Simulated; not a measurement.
# Cu4Ge4O12, PBE +U: a self-consistent calculation at fixed positions

Program: an electronic-structure code (development build), plane waves with its own PAW datasets. The cell is a known structure type with other elements put in, at an estimated volume. It was generated, and needn't be a real material.

## Input

Lengths are in Å, energies in eV and positions fractional. Keys for the starting density, mixing and convergence are left out.

```yaml
crystal:
  lattice:
    - [2.47589768, 1.42946236, 4.71468192]
    - [-2.47589768, 4.2883861, 0.0]
    - [7.42769304, -1.42946236, -4.71468192]
  atoms:
    - { symbol: Cu, position: [0.22776, 0.63612, 0.13612], spin: 1.0 }
    - { symbol: Cu, position: [0.72776, 0.63612, 0.63612], spin: 1.0 }
    - { symbol: Cu, position: [0.27224, 0.36388, 0.36388], spin: 1.0 }
    - { symbol: Cu, position: [0.77224, 0.36388, 0.86388], spin: 1.0 }
    - { symbol: Ge, position: [0.31374, 0.84313, 0.84313] }
    - { symbol: Ge, position: [0.81374, 0.84313, 0.34313] }
    - { symbol: Ge, position: [0.18626, 0.15687, 0.65687] }
    - { symbol: Ge, position: [0.68626, 0.15687, 0.15687] }
    - { symbol: O, position: [0.141, 0.796, 0.4189] }
    - { symbol: O, position: [0.641, 0.796, 0.9189] }
    - { symbol: O, position: [0.46305, 0.0418, 0.74095] }
    - { symbol: O, position: [0.96305, 0.0418, 0.24095] }
    - { symbol: O, position: [0.34015, 0.4401, 0.61805] }
    - { symbol: O, position: [0.84015, 0.4401, 0.11805] }
    - { symbol: O, position: [0.359, 0.204, 0.0811] }
    - { symbol: O, position: [0.859, 0.204, 0.5811] }
    - { symbol: O, position: [0.03695, 0.9582, 0.75905] }
    - { symbol: O, position: [0.53695, 0.9582, 0.25905] }
    - { symbol: O, position: [0.15985, 0.5599, 0.88195] }
    - { symbol: O, position: [0.65985, 0.5599, 0.38195] }
kpoints:
  mp_grid: { grid: [4, 5, 3], shift: [0.5, 0.5, 0.0] }
magnetization:
  spin_polarized: true
scf:
  occupations: { method: gaussian, width: 0.0769 }
hamiltonian:
  pseudopotentials: { kind: paw }
  xc: pbe
  hubbard:
    projectors: all-electron-ortho-atomic
    sites: [{ species: Cu, l: d, u_eff: 5.76 }]
basis:
  ecutwfc: 420
```

## Result

- Free energy: -50477.2323 eV per cell, -2523.8616 eV per atom (its zero depends on the PAW datasets)
- Energy extrapolated to zero smearing: -50477.2323 eV per cell
- Valence electrons: 204
- k-points at the start of the run: 30 (the crystal's symmetry wasn't imposed)
- Spin: collinear

Electrons near each atom are the smooth valence density's integral over a sphere (radii in Å: Cu 1.40, Ge 1.40, O 0.95). The spheres may overlap, only waves up to 11 Å⁻¹ are summed, and the values aren't ionic charges. The spin moments are the program's own, from other spheres that don't overlap.

| Atom | Electrons | Spin moment, μB |
|---|---|---|
| Cu 1 | 18.35 | 0.68 |
| Cu 2 | 18.34 | 0.69 |
| Cu 3 | 18.35 | 0.68 |
| Cu 4 | 18.34 | 0.69 |
| Ge 5 | 14.68 | 0.00 |
| Ge 6 | 14.68 | 0.00 |
| Ge 7 | 14.68 | 0.00 |
| Ge 8 | 14.68 | 0.00 |
| O 9 | 5.76 | 0.11 |
| O 10 | 5.77 | 0.06 |
| O 11 | 5.77 | 0.10 |
| O 12 | 5.77 | 0.10 |
| O 13 | 5.77 | 0.09 |
| O 14 | 5.77 | 0.07 |
| O 15 | 5.76 | 0.11 |
| O 16 | 5.77 | 0.06 |
| O 17 | 5.77 | 0.10 |
| O 18 | 5.77 | 0.10 |
| O 19 | 5.77 | 0.09 |
| O 20 | 5.77 | 0.07 |

Long-wave Fourier components of the smooth valence density, as the integral over the cell of the density times exp(-iG·r), in electrons:

| h k l | d, Å | Re | Im |
|---|---|---|---|
| 1 0 0 | 5.456 | 0.00 | 0.05 |
| 1 0 -1 | 4.715 | -0.59 | 0.00 |
| 0 1 0 | 4.104 | -11.4 | 0.00 |
| 1 0 1 | 4.104 | -11.4 | 0.00 |
| 0 1 -2 | 4.104 | -11.3 | 0.00 |
| 1 1 -1 | 3.667 | -32.5 | 0.00 |
| 1 -1 1 | 3.667 | -32.5 | 0.00 |
| 0 0 2 | 3.667 | -32.5 | 0.00 |
| 1 1 -2 | 3.414 | 0.00 | -0.04 |
| 1 -1 0 | 3.414 | 0.00 | 0.10 |
| 1 0 -2 | 3.269 | 0.00 | 0.05 |
| 1 1 0 | 3.160 | 0.00 | -0.06 |
| 1 -1 2 | 3.160 | 0.00 | 0.07 |
| 0 1 1 | 2.947 | 0.00 | 0.07 |

This state isn't known to be the ground state.
